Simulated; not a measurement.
# Ba3Yb4O9, r2SCAN: a self-consistent calculation at fixed positions

Program: an electronic-structure code (development build), plane waves with its own PAW datasets. The cell is a known structure type with other elements put in, then strained and with its atoms displaced. It was generated, and needn't be a real material.

## Input

Lengths are in Å, energies in eV and positions fractional. Keys for the starting density, mixing and convergence are left out.

```yaml
crystal:
  lattice:
    - [3.125149, 5.194325, -0.011529]
    - [-2.948189, 5.092157, -0.037396]
    - [-0.023459, -3.46762, 8.428317]
  atoms:
    - { symbol: Ba, position: [0.024147, 0.986593, 0.006315] }
    - { symbol: Ba, position: [0.14819, 0.152439, 0.482903] }
    - { symbol: Ba, position: [0.574492, 0.580336, 0.728871] }
    - { symbol: Yb, position: [0.432836, 0.425144, 0.279521] }
    - { symbol: Yb, position: [0.839361, 0.863208, 0.57388] }
    - { symbol: Yb, position: [0.751057, 0.743303, 0.224772] }
    - { symbol: Yb, position: [0.285527, 0.312189, 0.889469] }
    - { symbol: O, position: [0.129944, 0.01619, 0.742649] }
    - { symbol: O, position: [0.584684, 0.139068, 0.746336] }
    - { symbol: O, position: [0.000274, 0.577132, 0.741522] }
    - { symbol: O, position: [0.13279, 0.556421, 0.419501] }
    - { symbol: O, position: [0.705325, 0.141546, 0.407927] }
    - { symbol: O, position: [0.576843, 0.718136, 0.423089] }
    - { symbol: O, position: [0.040263, 0.451968, 0.096493] }
    - { symbol: O, position: [0.606575, 0.043279, 0.083533] }
    - { symbol: O, position: [0.426672, 0.601139, 0.082155] }
kpoints:
  mp_grid: { grid: [4, 4, 2], shift: [0.5, 0.0, 0.0] }
magnetization:
  spin_polarized: false
scf:
  occupations: { method: gaussian, width: 0.0319 }
  lower_state_search: standard
hamiltonian:
  pseudopotentials: { kind: paw }
  xc: r2scan
basis:
  ecutwfc: 500
```

## Result

- Free energy: -78258.6304 eV per cell, -4891.1644 eV per atom (its zero depends on the PAW datasets)
- Energy extrapolated to zero smearing: -78258.6206 eV per cell
- Valence electrons: 180
- k-points at the start of the run: 16
- Spin: not polarised

Electrons near each atom are the smooth valence density's integral over a sphere (radii in Å: Ba 1.40, Yb 1.40, O 0.95). The spheres may overlap, only waves up to 11 Å⁻¹ are summed, and the values aren't ionic charges.

| Atom | Electrons |
|---|---|
| Ba 1 | 7.43 |
| Ba 2 | 7.43 |
| Ba 3 | 7.38 |
| Yb 4 | 22.28 |
| Yb 5 | 22.34 |
| Yb 6 | 22.20 |
| Yb 7 | 22.21 |
| O 8 | 5.68 |
| O 9 | 5.69 |
| O 10 | 5.72 |
| O 11 | 5.69 |
| O 12 | 5.76 |
| O 13 | 5.76 |
| O 14 | 5.69 |
| O 15 | 5.66 |
| O 16 | 5.69 |

Long-wave Fourier components of the smooth valence density, as its integral over the cell times exp(-iG·r), in electrons:

| h k l | d, Å | Re | Im |
|---|---|---|---|
| 0 0 1 | 8.412 | -5.41 | -13.0 |
| 1 0 0 | 5.196 | -9.74 | 8.34 |
| 1 1 -1 | 5.047 | -10.8 | -3.33 |
| 0 1 0 | 5.035 | -12.0 | 7.09 |
| 1 0 -1 | 4.887 | -24.5 | -46.5 |
| 0 1 -1 | 4.790 | -27.8 | -41.8 |
| 1 1 0 | 4.745 | -28.2 | 45.5 |
| 0 0 2 | 4.206 | -16.1 | 1.96 |
| 1 0 1 | 4.067 | 7.96 | -3.48 |
| 1 1 -2 | 4.004 | 5.60 | -3.06 |
| 0 1 1 | 3.966 | 3.47 | 0.93 |
| 1 0 -2 | 3.652 | -11.7 | 8.00 |
| 0 1 -2 | 3.627 | -9.67 | 13.5 |
| 1 1 1 | 3.584 | -5.04 | -9.19 |

This state isn't known to be the ground state.
